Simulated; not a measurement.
# Si2O5Na4, a composed functional: a self-consistent calculation at fixed positions

Program: an electronic-structure code (development build), plane waves with its own PAW datasets. The cell is a crystal's, with a point defect. It was generated, and needn't be a real material.

## Input

Lengths are in Å, energies in eV and positions fractional. Keys for the starting density, mixing and convergence are left out.

```yaml
crystal:
  lattice:
    - [-0.066789, 6.034821, -0.134967]
    - [5.432819, -3.075269, -0.103896]
    - [0.15807, 0.107839, -4.856373]
  atoms:
    - { symbol: Si, position: [0.175208, 0.015059, 0.439217] }
    - { symbol: Si, position: [0.836049, 0.980605, 0.932419] }
    - { symbol: O, position: [0.418548, 0.256546, 0.502132] }
    - { symbol: O, position: [0.570759, 0.738674, 0.00318] }
    - { symbol: O, position: [0.161879, 0.733172, 0.491236] }
    - { symbol: Na, position: [0.490934, 0.317694, 0.990246] }
    - { symbol: Na, position: [0.502269, 0.672703, 0.486272] }
    - { symbol: Na, position: [0.181825, 0.666392, 0.994037] }
    - { symbol: Na, position: [0.828178, 0.333277, 0.515958] }
    - { symbol: O, position: [0.071897, 0.000262, 0.105911] }
    - { symbol: O, position: [0.929967, 0.007197, 0.613028] }
kpoints:
  mp_grid: { grid: [4, 4, 4], shift: [0.0, 0.0, 0.5] }
magnetization:
  spin_polarized: false
scf:
  occupations: { method: fermi_dirac }
  lower_state_search: "off"
hamiltonian:
  pseudopotentials: { kind: paw }
  xc: { exchange: rpw86, correlation: pbe }
basis:
  ecutwfc: 420
```

## Result

- Free energy: -10152.0813 eV per cell, -922.9165 eV per atom (its zero depends on the PAW datasets)
- Energy extrapolated to zero smearing: -10152.0813 eV per cell
- Valence electrons: 74
- k-points at the start of the run: 32
- Spin: not polarised

Electrons near each atom are the smooth valence density's integral over a sphere (radii in Å: Si 1.40, O 0.95, Na 1.40). The spheres may overlap, only waves up to 11 Å⁻¹ are summed, and the values aren't ionic charges.

| Atom | Electrons |
|---|---|
| Si 1 | 6.75 |
| Si 2 | 6.56 |
| O 3 | 5.87 |
| O 4 | 5.85 |
| O 5 | 5.73 |
| Na 6 | 8.38 |
| Na 7 | 8.41 |
| Na 8 | 8.40 |
| Na 9 | 8.40 |
| O 10 | 5.92 |
| O 11 | 6.01 |

Long-wave Fourier components of the smooth valence density, as its integral over the cell times exp(-iG·r), in electrons:

| h k l | d, Å | Re | Im |
|---|---|---|---|
| 0 1 0 | 5.390 | 0.03 | 5.08 |
| 1 -1 0 | 5.316 | 4.89 | -1.63 |
| 1 0 0 | 5.209 | -3.41 | -5.63 |
| 0 0 1 | 4.845 | -5.15 | 0.84 |
| 0 1 1 | 3.726 | 2.86 | 4.86 |
| 1 0 1 | 3.680 | -7.26 | -4.27 |
| 1 -1 1 | 3.596 | 1.60 | -2.52 |
| 1 -1 -1 | 3.567 | 7.26 | -1.19 |
| 0 1 -1 | 3.492 | -0.88 | 4.88 |
| 1 0 -1 | 3.429 | 1.18 | -6.03 |
| 1 -2 0 | 3.120 | 31.1 | 4.18 |
| 1 1 0 | 3.055 | 22.1 | 2.46 |
| 2 -1 0 | 3.014 | -19.1 | 2.39 |
| 0 2 0 | 2.695 | -17.4 | -2.19 |

This state isn't known to be the ground state.
